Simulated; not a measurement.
# Yb4Co8, PBE: a self-consistent calculation at fixed positions

Program: an electronic-structure code (development build), plane waves with its own PAW datasets. The cell is a known structure type with other elements put in, at an estimated volume. It was generated, and needn't be a real material.

## Input

Lengths are in Å, energies in eV and positions fractional. Keys for the starting density, mixing and convergence are left out.

```yaml
crystal:
  lattice:
    - [-4.17785449, 6.69906868, 6.96615019]
    - [4.17785549, 0.0, 0.0]
    - [2.08892724, 3.34953434, -3.4830751]
  atoms:
    - { symbol: Yb, position: [0.391, 0.532, 0.718] }
    - { symbol: Yb, position: [0.891, 0.532, 0.718] }
    - { symbol: Yb, position: [0.109, 0.468, 0.282] }
    - { symbol: Yb, position: [0.609, 0.468, 0.282] }
    - { symbol: Co, position: [0.11, 0.166, 0.888] }
    - { symbol: Co, position: [0.61, 0.166, 0.888] }
    - { symbol: Co, position: [0.306, 0.166, 0.28] }
    - { symbol: Co, position: [0.806, 0.166, 0.28] }
    - { symbol: Co, position: [0.39, 0.834, 0.112] }
    - { symbol: Co, position: [0.89, 0.834, 0.112] }
    - { symbol: Co, position: [0.194, 0.834, 0.72] }
    - { symbol: Co, position: [0.694, 0.834, 0.72] }
kpoints:
  mp_grid: { grid: [2, 5, 4], shift: [0.0, 0.0, 0.5] }
magnetization:
  spin_polarized: true
scf:
  occupations: { method: fermi_dirac }
hamiltonian:
  pseudopotentials: { kind: paw }
  xc: pbe
basis:
  ecutwfc: 420
```

## Result

- Free energy: -96188.7628 eV per cell, -8015.7302 eV per atom (its zero depends on the PAW datasets)
- Energy extrapolated to zero smearing: -96188.3804 eV per cell
- Valence electrons: 232
- k-points at the start of the run: 20
- Spin: collinear

Electrons near each atom are the smooth valence density's integral over a sphere (radii in Å: Yb 1.40, Co 1.39). The spheres may overlap, only waves up to 11 Å⁻¹ are summed, and the values aren't ionic charges. The spin moments are the program's own, from other spheres that don't overlap.

| Atom | Electrons | Spin moment, μB |
|---|---|---|
| Yb 1 | 22.17 | 0.24 |
| Yb 2 | 22.17 | 0.24 |
| Yb 3 | 22.17 | 0.24 |
| Yb 4 | 22.17 | 0.24 |
| Co 5 | 16.68 | 1.45 |
| Co 6 | 16.68 | 1.45 |
| Co 7 | 16.68 | 1.45 |
| Co 8 | 16.68 | 1.45 |
| Co 9 | 16.68 | 1.45 |
| Co 10 | 16.68 | 1.45 |
| Co 11 | 16.68 | 1.45 |
| Co 12 | 16.68 | 1.45 |

Long-wave Fourier components of the smooth valence density, as the integral over the cell of the density times exp(-iG·r), in electrons:

| h k l | d, Å | Re | Im |
|---|---|---|---|
| 0 0 1 | 4.829 | 18.3 | 0.00 |
| 2 0 0 | 4.829 | -18.3 | 0.00 |
| 0 1 0 | 3.583 | -15.8 | 0.00 |
| 2 -1 -1 | 3.583 | -15.8 | 0.00 |
| 2 0 -1 | 3.483 | 12.4 | 0.00 |
| 2 0 1 | 3.349 | 12.9 | 0.00 |
| 0 1 -1 | 2.485 | 48.6 | 0.00 |
| 2 -1 -2 | 2.485 | 48.6 | 0.00 |
| 2 1 0 | 2.485 | -48.6 | 0.00 |
| 4 -1 -1 | 2.485 | -48.6 | 0.00 |
| 2 -1 1 | 2.447 | 90.8 | 0.00 |
| 0 1 2 | 2.447 | 90.8 | 0.00 |
| 2 1 1 | 2.447 | 90.8 | 0.00 |
| 4 -1 0 | 2.447 | 90.8 | 0.00 |

This state isn't known to be the ground state.
